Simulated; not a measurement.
# Pb2Ag2Br2O2, PBE: a self-consistent calculation at fixed positions

Program: an electronic-structure code (development build), plane waves with its own PAW datasets. The cell matches entry 1509154 of the Crystallography Open Database, at 1.006 times its volume per atom.

## Input

Lengths are in Å, energies in eV and positions fractional. Keys for the starting density, mixing and convergence are left out.

```yaml
crystal:
  lattice:
    - [3.98924, 0.0, 0.0]
    - [0.0, 3.98924, 0.0]
    - [0.0, 0.0, 11.092913]
  atoms:
    - { symbol: Pb, position: [0.25, 0.25, 0.8912] }
    - { symbol: Pb, position: [0.75, 0.75, 0.1088] }
    - { symbol: Ag, position: [0.25, 0.25, 0.3447] }
    - { symbol: Ag, position: [0.75, 0.75, 0.6553] }
    - { symbol: Br, position: [0.25, 0.25, 0.596] }
    - { symbol: Br, position: [0.75, 0.75, 0.404] }
    - { symbol: O, position: [0.75, 0.25, 0.0] }
    - { symbol: O, position: [0.25, 0.75, 0.0] }
kpoints:
  mp_grid: { grid: [5, 5, 2], shift: [0.5, 0.5, 0.5] }
magnetization:
  spin_polarized: false
scf:
  occupations: { method: fermi_dirac, width: 0.0428 }
  lower_state_search: "off"
hamiltonian:
  pseudopotentials: { kind: paw }
  xc: pbe
basis:
  ecutwfc: 420
```

## Result

- Free energy: -45694.4533 eV per cell, -5711.8067 eV per atom (its zero depends on the PAW datasets)
- Energy extrapolated to zero smearing: -45694.4533 eV per cell
- Valence electrons: 92
- k-points at the start of the run: 6
- Spin: not polarised

Electrons near each atom are the smooth valence density's integral over a sphere (radii in Å: Pb 1.40, Ag 1.40, Br 1.40, O 0.95). The spheres may overlap, only waves up to 11 Å⁻¹ are summed, and the values aren't ionic charges.

| Atom | Electrons |
|---|---|
| Pb 1 | 11.98 |
| Pb 2 | 11.98 |
| Ag 3 | 17.85 |
| Ag 4 | 17.85 |
| Br 5 | 6.09 |
| Br 6 | 6.09 |
| O 7 | 5.62 |
| O 8 | 5.62 |

Long-wave Fourier components of the smooth valence density, as its integral over the cell times exp(-iG·r), in electrons:

| h k l | d, Å | Re | Im |
|---|---|---|---|
| 0 0 1 | 11.093 | 0.92 | 0.00 |
| 0 0 2 | 5.546 | 7.29 | 0.00 |
| 0 1 1 | 3.754 | -7.77 | 0.00 |
| 0 1 -1 | 3.754 | 7.77 | 0.00 |
| 1 0 1 | 3.754 | -7.77 | 0.00 |
| 1 0 -1 | 3.754 | 7.77 | 0.00 |
| 0 0 3 | 3.698 | 31.6 | 0.00 |
| 0 1 2 | 3.239 | 34.5 | 0.00 |
| 0 1 -2 | 3.239 | -34.5 | 0.00 |
| 1 0 2 | 3.239 | 34.5 | 0.00 |
| 1 0 -2 | 3.239 | -34.5 | 0.00 |
| 1 1 0 | 2.821 | -34.6 | 0.00 |
| 1 -1 0 | 2.821 | 34.6 | 0.00 |
| 0 0 4 | 2.773 | -25.1 | 0.00 |

This state isn't known to be the ground state.
